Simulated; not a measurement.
# Cl2Ag5S3P, r2SCAN: a self-consistent calculation at fixed positions

Program: an electronic-structure code (development build), plane waves with its own PAW datasets. The cell is a crystal's, with a point defect. It was generated, and needn't be a real material.

## Input

Lengths are in Å, energies in eV and positions fractional. Keys for the starting density, mixing and convergence are left out.

```yaml
crystal:
  lattice:
    - [-7.56163, -0.072023, 0.014937]
    - [-0.012617, -0.001213, 6.365276]
    - [0.047852, 5.661448, 3.181558]
  atoms:
    - { symbol: Cl, position: [0.490038, 0.308114, 0.610279] }
    - { symbol: Cl, position: [0.477171, 0.957358, 0.352904] }
    - { symbol: Ag, position: [0.777319, 0.683966, 0.40002] }
    - { symbol: Ag, position: [0.220774, 0.055407, 0.62608] }
    - { symbol: Ag, position: [0.212036, 0.708328, 0.379999] }
    - { symbol: Ag, position: [0.791837, 0.077341, 0.60439] }
    - { symbol: S, position: [0.989214, 0.117854, 0.299633] }
    - { symbol: Ag, position: [0.519882, 0.373233, 0.014407] }
    - { symbol: S, position: [0.816206, 0.668257, 0.96548] }
    - { symbol: S, position: [0.234594, 0.639412, 0.026895] }
    - { symbol: P, position: [0.995583, 0.451222, 0.009727] }
kpoints:
  mp_grid: { grid: [3, 3, 3], shift: [0.5, 0.5, 0.0] }
magnetization:
  spin_polarized: false
scf:
  occupations: { method: fermi_dirac }
  lower_state_search: "off"
hamiltonian:
  pseudopotentials: { kind: paw }
  xc: r2scan
basis:
  ecutwfc: 500
```

## Result

- Free energy: -43664.8282 eV per cell, -3969.5298 eV per atom (its zero depends on the PAW datasets)
- Energy extrapolated to zero smearing: -43664.8276 eV per cell
- Valence electrons: 132
- k-points at the start of the run: 14
- Spin: not polarised

Electrons near each atom are the smooth valence density's integral over a sphere (radii in Å: Cl 1.28, Ag 1.40, S 1.32, P 1.39). The spheres may overlap, only waves up to 11 Å⁻¹ are summed, and the values aren't ionic charges.

| Atom | Electrons |
|---|---|
| Cl 1 | 6.19 |
| Cl 2 | 6.25 |
| Ag 3 | 17.78 |
| Ag 4 | 17.91 |
| Ag 5 | 17.90 |
| Ag 6 | 17.98 |
| S 7 | 5.52 |
| Ag 8 | 17.86 |
| S 9 | 5.69 |
| S 10 | 5.33 |
| P 11 | 5.39 |

Long-wave Fourier components of the smooth valence density, as its integral over the cell times exp(-iG·r), in electrons:

| h k l | d, Å | Re | Im |
|---|---|---|---|
| 1 0 0 | 7.561 | -2.99 | 0.80 |
| 0 0 1 | 5.661 | -30.4 | -6.17 |
| 0 1 0 | 5.549 | 5.84 | 5.54 |
| 0 1 1 | 5.548 | -8.23 | 4.18 |
| 1 0 -1 | 4.574 | -13.5 | 0.87 |
| 1 1 0 | 4.501 | 14.8 | 11.3 |
| 1 0 1 | 4.491 | -15.6 | -1.47 |
| 1 -1 -1 | 4.486 | 2.24 | -15.8 |
| 1 1 1 | 4.460 | 5.58 | 12.3 |
| 1 -1 0 | 4.447 | 7.27 | -20.1 |
| 2 0 0 | 3.780 | -29.4 | 1.15 |
| 0 1 -1 | 3.247 | -50.9 | -30.3 |
| 0 1 2 | 3.246 | -56.6 | -26.4 |
| 0 2 1 | 3.183 | 2.88 | 53.9 |

This state isn't known to be the ground state.
